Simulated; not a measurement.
# NiSe, PBE +U: a self-consistent calculation at fixed positions

Program: an electronic-structure code (development build), plane waves with its own PAW datasets. The cell is a known structure type with other elements put in, at an estimated volume. It was generated, and needn't be a real material.

## Input

Lengths are in Å, energies in eV and positions fractional. Keys for the starting density, mixing and convergence are left out.

```yaml
crystal:
  lattice:
    - [0.0, 2.56193189, 2.56193189]
    - [2.56193189, 0.0, 2.56193189]
    - [2.56193189, 2.56193189, 0.0]
  atoms:
    - { symbol: Ni, position: [0.0, 0.0, 0.0], spin: -2.0 }
    - { symbol: Se, position: [0.5, 0.5, 0.5] }
kpoints:
  mp_grid: { grid: [6, 6, 6], shift: [0.0, 0.0, 0.0] }
magnetization:
  spin_polarized: true
scf:
  occupations: { method: gaussian, width: 0.0519 }
hamiltonian:
  pseudopotentials: { kind: paw }
  xc: pbe
  hubbard:
    projectors: all-electron-ortho-atomic
    sites: [{ species: Ni, l: d, u_eff: 2.94 }]
basis:
  ecutwfc: 420
```

## Result

- Free energy: -11307.7738 eV per cell, -5653.8869 eV per atom (its zero depends on the PAW datasets)
- Energy extrapolated to zero smearing: -11307.7733 eV per cell
- Valence electrons: 34
- k-points at the start of the run: 112 (the crystal's symmetry wasn't imposed)
- Spin: collinear
- Total spin moment of the cell: about -0.9 μB

Electrons near each atom are the smooth valence density's integral over a sphere (radii in Å: Ni 1.38, Se 1.40). The spheres may overlap, only waves up to 11 Å⁻¹ are summed, and the values aren't ionic charges. The spin moments are the program's own, from other spheres that don't overlap.

| Atom | Electrons | Spin moment, μB |
|---|---|---|
| Ni 1 | 17.45 | -0.89 |
| Se 2 | 15.10 | -0.01 |

Eigenvalues of the Hubbard occupation matrices (spin up; spin down):

- Ni 1 3d: 0.23 0.76 0.98 0.98 0.98; 0.88 0.96 0.99 0.99 0.99

Long-wave Fourier components of the smooth valence density, as the integral over the cell of the density times exp(-iG·r), in electrons:

| h k l | d, Å | Re | Im |
|---|---|---|---|
| 0 0 1 | 2.958 | 2.73 | 0.00 |
| 0 1 0 | 2.958 | 2.73 | 0.00 |
| 1 0 0 | 2.958 | 2.73 | 0.00 |
| 1 1 1 | 2.958 | 2.73 | 0.00 |
| 0 1 1 | 2.562 | 22.1 | 0.00 |
| 1 0 1 | 2.562 | 22.2 | 0.00 |
| 1 1 0 | 2.562 | 22.1 | 0.00 |
| 0 1 -1 | 1.812 | 16.7 | 0.00 |
| 1 0 -1 | 1.812 | 16.6 | 0.00 |
| 1 1 2 | 1.812 | 16.7 | 0.00 |
| 1 2 1 | 1.812 | 16.6 | 0.00 |
| 1 -1 0 | 1.812 | 16.7 | 0.00 |
| 2 1 1 | 1.812 | 16.7 | 0.00 |
| 0 1 2 | 1.545 | 2.29 | 0.00 |

This state isn't known to be the ground state.
